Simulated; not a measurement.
# Sm2Rh4Nb2Cr4, r2SCAN: a self-consistent calculation at fixed positions

Program: an electronic-structure code (development build), plane waves with its own PAW datasets. The cell is a stack of two films. It was generated, and needn't be a real material.

## Input

Lengths are in Å, energies in eV and positions fractional. Keys for the starting density, mixing and convergence are left out.

```yaml
crystal:
  lattice:
    - [5.129172, -0.1103, -0.07853]
    - [-2.469063, -4.498815, 0.03559]
    - [-0.143285, 0.007742, 9.681509]
  atoms:
    - { symbol: Sm, position: [0.56219, 0.273266, 0.25721] }
    - { symbol: Sm, position: [0.222009, 0.601776, 0.399554] }
    - { symbol: Rh, position: [0.559828, 0.802806, 0.095276] }
    - { symbol: Rh, position: [0.025914, 0.260977, 0.098356] }
    - { symbol: Rh, position: [0.898612, 0.956255, 0.33329] }
    - { symbol: Rh, position: [0.078308, 0.770562, 0.088421] }
    - { symbol: Nb, position: [0.000382, 0.060568, 0.637894] }
    - { symbol: Nb, position: [0.309524, 0.728145, 0.739745] }
    - { symbol: Cr, position: [0.806808, 0.713578, 0.873899] }
    - { symbol: Cr, position: [0.338777, 0.276319, 0.889549] }
    - { symbol: Cr, position: [0.856162, 0.244626, 0.892764] }
    - { symbol: Cr, position: [0.670829, 0.425689, 0.666854] }
kpoints:
  mp_grid: { grid: [4, 4, 2], shift: [0.0, 0.0, 0.5] }
magnetization:
  spin_polarized: false
scf:
  occupations: { method: fermi_dirac }
  lower_state_search: standard
hamiltonian:
  pseudopotentials: { kind: paw }
  xc: r2scan
basis:
  ecutwfc: 500
```

## Result

- Free energy: -64821.0938 eV per cell, -5401.7578 eV per atom (its zero depends on the PAW datasets)
- Energy extrapolated to zero smearing: -64820.7192 eV per cell
- Valence electrons: 182
- k-points at the start of the run: 16
- Spin: not polarised

Electrons near each atom are the smooth valence density's integral over a sphere (radii in Å: Sm 1.40, Rh 1.40, Nb 1.40, Cr 1.40). The spheres may overlap, only waves up to 11 Å⁻¹ are summed, and the values aren't ionic charges.

| Atom | Electrons |
|---|---|
| Sm 1 | 13.81 |
| Sm 2 | 13.72 |
| Rh 3 | 16.46 |
| Rh 4 | 16.76 |
| Rh 5 | 16.26 |
| Rh 6 | 16.49 |
| Nb 7 | 11.07 |
| Nb 8 | 11.08 |
| Cr 9 | 13.73 |
| Cr 10 | 13.45 |
| Cr 11 | 13.86 |
| Cr 12 | 13.19 |

Long-wave Fourier components of the smooth valence density, as its integral over the cell times exp(-iG·r), in electrons:

| h k l | d, Å | Re | Im |
|---|---|---|---|
| 0 0 1 | 9.678 | 34.4 | -5.33 |
| 0 0 2 | 4.839 | -12.3 | -0.43 |
| 0 1 0 | 4.551 | 0.48 | 1.10 |
| 1 0 0 | 4.548 | 20.8 | 8.82 |
| 1 -1 0 | 4.386 | 10.9 | 9.22 |
| 1 0 -1 | 4.160 | 8.68 | 8.82 |
| 0 1 -1 | 4.119 | -4.78 | 11.8 |
| 0 1 1 | 4.117 | 8.47 | -14.6 |
| 1 0 1 | 4.074 | 0.31 | -0.29 |
| 1 -1 -1 | 4.034 | -10.9 | -0.69 |
| 1 -1 1 | 3.957 | 12.3 | 9.04 |
| 1 0 -2 | 3.360 | 15.4 | -9.32 |
| 0 1 -2 | 3.316 | -6.86 | 10.4 |
| 0 1 2 | 3.314 | 5.85 | 1.78 |

This state isn't known to be the ground state.
